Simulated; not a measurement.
# CsSbF6, r2SCAN: a self-consistent calculation at fixed positions

Program: an electronic-structure code (development build), plane waves with its own PAW datasets. The cell is a known structure type with other elements put in, at an estimated volume, with no exact symmetry. It was generated, and needn't be a real material.

## Input

Lengths are in Å, energies in eV and positions fractional. Keys for the starting density, mixing and convergence are left out.

```yaml
crystal:
  lattice:
    - [3.99617445, 2.33617668, 2.69752]
    - [-4.14564127, 2.39032129, 2.86716654]
    - [-0.02784273, -4.5838599, 2.66415416]
  atoms:
    - { symbol: Cs, position: [0.515324, 0.517423, 0.50684] }
    - { symbol: Sb, position: [0.012226, 0.019565, 0.990721] }
    - { symbol: F, position: [0.175202, 0.285924, 0.912089] }
    - { symbol: F, position: [0.917575, 0.205921, 0.323775] }
    - { symbol: F, position: [0.294445, 0.901433, 0.200384] }
    - { symbol: F, position: [0.780832, 0.73447, 0.107882] }
    - { symbol: F, position: [0.076362, 0.801085, 0.724075] }
    - { symbol: F, position: [0.733312, 0.097105, 0.82764] }
kpoints:
  mp_grid: { grid: [4, 3, 4], shift: [0.5, 0.5, 0.5] }
magnetization:
  spin_polarized: false
scf:
  occupations: { method: fermi_dirac }
  lower_state_search: "off"
hamiltonian:
  pseudopotentials: { kind: paw }
  xc: r2scan
basis:
  ecutwfc: 500
```

## Result

- Free energy: -17047.1097 eV per cell, -2130.8887 eV per atom (its zero depends on the PAW datasets)
- Energy extrapolated to zero smearing: -17047.1097 eV per cell
- Valence electrons: 66
- k-points at the start of the run: 24
- Spin: not polarised

Electrons near each atom are the smooth valence density's integral over a sphere (radii in Å: Cs 1.40, Sb 1.40, F 0.96). The spheres may overlap, only waves up to 11 Å⁻¹ are summed, and the values aren't ionic charges.

| Atom | Electrons |
|---|---|
| Cs 1 | 6.68 |
| Sb 2 | 14.50 |
| F 3 | 6.85 |
| F 4 | 6.69 |
| F 5 | 6.71 |
| F 6 | 6.69 |
| F 7 | 6.78 |
| F 8 | 6.86 |

Long-wave Fourier components of the smooth valence density, as its integral over the cell times exp(-iG·r), in electrons:

| h k l | d, Å | Re | Im |
|---|---|---|---|
| 0 1 0 | 5.503 | 18.2 | -0.61 |
| 1 0 0 | 5.272 | 19.0 | 0.80 |
| 0 0 1 | 5.218 | 17.5 | 0.26 |
| 1 -1 0 | 4.068 | 14.5 | 3.46 |
| 0 1 -1 | 4.045 | 13.7 | -0.98 |
| 1 0 -1 | 4.002 | 12.9 | -3.71 |
| 1 1 0 | 3.591 | 15.2 | -4.07 |
| 0 1 1 | 3.572 | 17.1 | -0.65 |
| 1 0 1 | 3.471 | 13.7 | 1.72 |
| 1 1 -1 | 3.238 | 11.5 | -2.41 |
| 1 -1 -1 | 3.236 | 10.8 | 0.71 |
| 1 -1 1 | 3.181 | 11.5 | 2.38 |
| 0 2 0 | 2.751 | -4.72 | -0.82 |
| 1 1 1 | 2.740 | -17.8 | 2.01 |

This state isn't known to be the ground state.
